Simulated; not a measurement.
# As2Ni2O8, r2SCAN: a self-consistent calculation at fixed positions

Program: an electronic-structure code (development build), plane waves with its own PAW datasets. The cell is a crystal's, with a point defect. It was generated, and needn't be a real material.

## Input

Lengths are in Å, energies in eV and positions fractional. Keys for the starting density, mixing and convergence are left out.

```yaml
crystal:
  lattice:
    - [4.792132, -0.121953, -0.238308]
    - [-2.501681, 4.385803, 0.23177]
    - [-2.81054, 1.70954, 8.368677]
  atoms:
    - { symbol: As, position: [0.472827, 0.557761, 0.311429] }
    - { symbol: As, position: [0.524043, 0.450978, 0.716053] }
    - { symbol: Ni, position: [0.163012, 0.856896, 0.493757] }
    - { symbol: Ni, position: [0.846598, 0.151718, 0.507087] }
    - { symbol: O, position: [0.33293, 0.68961, 0.050362] }
    - { symbol: O, position: [0.639193, 0.352321, 0.94087] }
    - { symbol: O, position: [0.45805, 0.197578, 0.365125] }
    - { symbol: O, position: [0.778371, 0.885291, 0.333546] }
    - { symbol: O, position: [0.103912, 0.560789, 0.326506] }
    - { symbol: O, position: [0.589701, 0.8085, 0.675937] }
    - { symbol: O, position: [0.200009, 0.093968, 0.670213] }
    - { symbol: O, position: [0.921, 0.452073, 0.671197] }
kpoints:
  mp_grid: { grid: [5, 4, 3], shift: [0.5, 0.0, 0.5] }
magnetization:
  spin_polarized: false
scf:
  occupations: { method: fermi_dirac }
  lower_state_search: "off"
hamiltonian:
  pseudopotentials: { kind: paw }
  xc: r2scan
total_charge: 1
basis:
  ecutwfc: 500
```

## Result

- Free energy: -25955.2930 eV per cell, -2162.9411 eV per atom (its zero depends on the PAW datasets)
- Energy extrapolated to zero smearing: -25955.1084 eV per cell
- Valence electrons: 113
- k-points at the start of the run: 31
- Spin: not polarised

Electrons near each atom are the smooth valence density's integral over a sphere (radii in Å: As 1.40, Ni 1.38, O 0.95). The spheres may overlap, only waves up to 11 Å⁻¹ are summed, and the values aren't ionic charges.

| Atom | Electrons |
|---|---|
| As 1 | 16.09 |
| As 2 | 15.80 |
| Ni 3 | 17.72 |
| Ni 4 | 17.82 |
| O 5 | 5.15 |
| O 6 | 5.34 |
| O 7 | 5.82 |
| O 8 | 5.89 |
| O 9 | 5.54 |
| O 10 | 5.83 |
| O 11 | 5.69 |
| O 12 | 5.43 |

Long-wave Fourier components of the smooth valence density, as its integral over the cell times exp(-iG·r), in electrons:

| h k l | d, Å | Re | Im |
|---|---|---|---|
| 0 0 1 | 8.176 | -48.6 | 1.97 |
| 1 -1 -1 | 4.276 | -10.8 | -3.76 |
| 0 1 0 | 4.218 | -6.49 | 1.60 |
| 0 1 1 | 4.134 | -6.05 | 0.36 |
| 0 0 2 | 4.088 | 4.64 | 4.54 |
| 1 0 0 | 4.004 | -9.85 | -0.28 |
| 1 0 -1 | 3.955 | -8.10 | 0.26 |
| 1 -1 0 | 3.897 | 4.05 | 0.10 |
| 1 -1 -2 | 3.690 | -31.3 | -5.11 |
| 0 1 -1 | 3.453 | -27.5 | 1.36 |
| 0 1 2 | 3.320 | 28.8 | -5.47 |
| 1 0 1 | 3.319 | -20.6 | -0.03 |
| 1 0 -2 | 3.238 | 26.2 | 3.76 |
| 1 -1 1 | 3.058 | 11.0 | 1.30 |

This state isn't known to be the ground state.
